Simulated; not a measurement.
# Pd2F4, r2SCAN0: a self-consistent calculation at fixed positions

Program: an electronic-structure code (development build), plane waves with its own PAW datasets. The cell is a known structure type with other elements put in, then strained and with its atoms displaced. It was generated, and needn't be a real material.

## Input

Lengths are in Å, energies in eV and positions fractional. Keys for the starting density, mixing and convergence are left out.

```yaml
crystal:
  lattice:
    - [3.240748, 0.031907, 0.129861]
    - [0.043657, 4.518736, 0.050567]
    - [0.612398, 0.055473, 4.418412]
  atoms:
    - { symbol: Pd, position: [0.062412, 0.964756, 0.019846] }
    - { symbol: Pd, position: [0.508898, 0.50464, 0.492542] }
    - { symbol: F, position: [0.928395, 0.343835, 0.305704] }
    - { symbol: F, position: [0.508639, 0.797459, 0.235678] }
    - { symbol: F, position: [0.062595, 0.6866, 0.71276] }
    - { symbol: F, position: [0.428255, 0.209815, 0.771981] }
kpoints:
  mp_grid: { grid: [3, 2, 3], shift: [0, 0, 0] }
magnetization:
  spin_polarized: false
scf:
  occupations: { method: fermi_dirac }
hamiltonian:
  pseudopotentials: { kind: paw }
  xc: r2scan0
basis:
  ecutwfc: 500
```

## Result

The hybrid ran on the mesh above. Its free energy and density were then corrected to a 6×4×4 mesh, by adding the change that an r2SCAN run showed between the two meshes.

- Free energy: -17197.5892 eV per cell, -2866.2649 eV per atom (its zero depends on the PAW datasets)
- Valence electrons: 64
- k-points at the start of the run: 10
- Spin: not polarised

Electrons near each atom are the smooth valence density's integral over a sphere (radii in Å: Pd 1.40, F 0.96). The spheres may overlap, only waves up to 11 Å⁻¹ are summed, and the values aren't ionic charges.

| Atom | Electrons |
|---|---|
| Pd 1 | 17.85 |
| Pd 2 | 19.82 |
| F 3 | 7.07 |
| F 4 | 7.01 |
| F 5 | 6.95 |
| F 6 | 6.97 |

Long-wave Fourier components of the smooth valence density, as the integral over the cell of the density times exp(-iG·r), in electrons:

| h k l | d, Å | Re | Im |
|---|---|---|---|
| 0 1 0 | 4.517 | -2.90 | 4.05 |
| 0 0 1 | 4.390 | -2.27 | -2.23 |
| 1 0 0 | 3.192 | -1.33 | -5.75 |
| 0 1 1 | 3.183 | 27.3 | 2.09 |
| 0 1 -1 | 3.115 | 23.7 | 2.64 |
| 1 0 1 | 2.830 | 23.2 | -5.27 |
| 1 1 0 | 2.626 | 14.8 | -3.45 |
| 1 -1 0 | 2.588 | 10.5 | -7.05 |
| 1 1 1 | 2.429 | -17.6 | -2.61 |
| 1 0 -1 | 2.389 | 9.23 | -4.74 |
| 1 -1 1 | 2.369 | 14.1 | -3.96 |
| 0 2 0 | 2.259 | 4.33 | 4.58 |
| 0 0 2 | 2.195 | 0.99 | -0.01 |
| 1 1 -1 | 2.112 | 15.1 | 2.02 |

This state isn't known to be the ground state.
